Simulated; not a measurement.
# K2OsBr5, PBE: a self-consistent calculation at fixed positions

Program: an electronic-structure code (development build), plane waves with its own PAW datasets. The cell is a crystal's, with a point defect. It was generated, and needn't be a real material.

## Input

Lengths are in Å, energies in eV and positions fractional. Keys for the starting density, mixing and convergence are left out.

```yaml
crystal:
  lattice:
    - [-0.005495, 5.292731, 5.287876]
    - [5.290601, -0.001216, 5.283596]
    - [5.29673, 5.29458, -0.007345]
  atoms:
    - { symbol: K, position: [0.259323, 0.26591, 0.242738] }
    - { symbol: K, position: [0.752578, 0.749525, 0.745741] }
    - { symbol: Os, position: [0.991593, 0.008178, 0.007508] }
    - { symbol: Br, position: [0.761105, 0.247707, 0.23613] }
    - { symbol: Br, position: [0.25077, 0.747043, 0.242233] }
    - { symbol: Br, position: [0.245392, 0.752389, 0.748229] }
    - { symbol: Br, position: [0.236712, 0.24584, 0.760557] }
    - { symbol: Br, position: [0.763455, 0.754535, 0.244357] }
kpoints:
  mp_grid: { grid: [3, 3, 3], shift: [0.5, 0.0, 0.5] }
magnetization:
  spin_polarized: false
scf:
  occupations: { method: fermi_dirac }
  lower_state_search: "off"
hamiltonian:
  pseudopotentials: { kind: paw }
  xc: pbe
basis:
  ecutwfc: 420
```

## Result

- Free energy: -28381.7575 eV per cell, -3547.7197 eV per atom (its zero depends on the PAW datasets)
- Energy extrapolated to zero smearing: -28381.6440 eV per cell
- Valence electrons: 69
- k-points at the start of the run: 14
- Spin: not polarised

Electrons near each atom are the smooth valence density's integral over a sphere (radii in Å: K 1.40, Os 1.40, Br 1.40). The spheres may overlap, only waves up to 11 Å⁻¹ are summed, and the values aren't ionic charges.

| Atom | Electrons |
|---|---|
| K 1 | 7.77 |
| K 2 | 7.77 |
| Os 3 | 14.52 |
| Br 4 | 6.10 |
| Br 5 | 6.00 |
| Br 6 | 6.03 |
| Br 7 | 6.07 |
| Br 8 | 6.07 |

Long-wave Fourier components of the smooth valence density, as its integral over the cell times exp(-iG·r), in electrons:

| h k l | d, Å | Re | Im |
|---|---|---|---|
| 0 0 1 | 6.118 | 15.1 | -6.37 |
| 1 0 0 | 6.115 | 14.9 | -5.15 |
| 0 1 0 | 6.109 | 13.3 | 5.20 |
| 1 1 1 | 6.107 | 15.7 | -6.42 |
| 0 1 1 | 5.296 | 4.04 | -1.44 |
| 1 0 1 | 5.294 | 15.0 | -0.06 |
| 1 1 0 | 5.289 | 4.24 | 1.11 |
| 1 0 -1 | 3.747 | 10.6 | 0.43 |
| 1 1 2 | 3.745 | 18.7 | -2.62 |
| 1 -1 0 | 3.744 | 18.7 | 1.45 |
| 0 1 -1 | 3.743 | 18.6 | -1.33 |
| 2 1 1 | 3.741 | 18.7 | -1.08 |
| 1 2 1 | 3.739 | 10.4 | -1.98 |
| 0 1 2 | 3.196 | 10.0 | -4.60 |

This state isn't known to be the ground state.
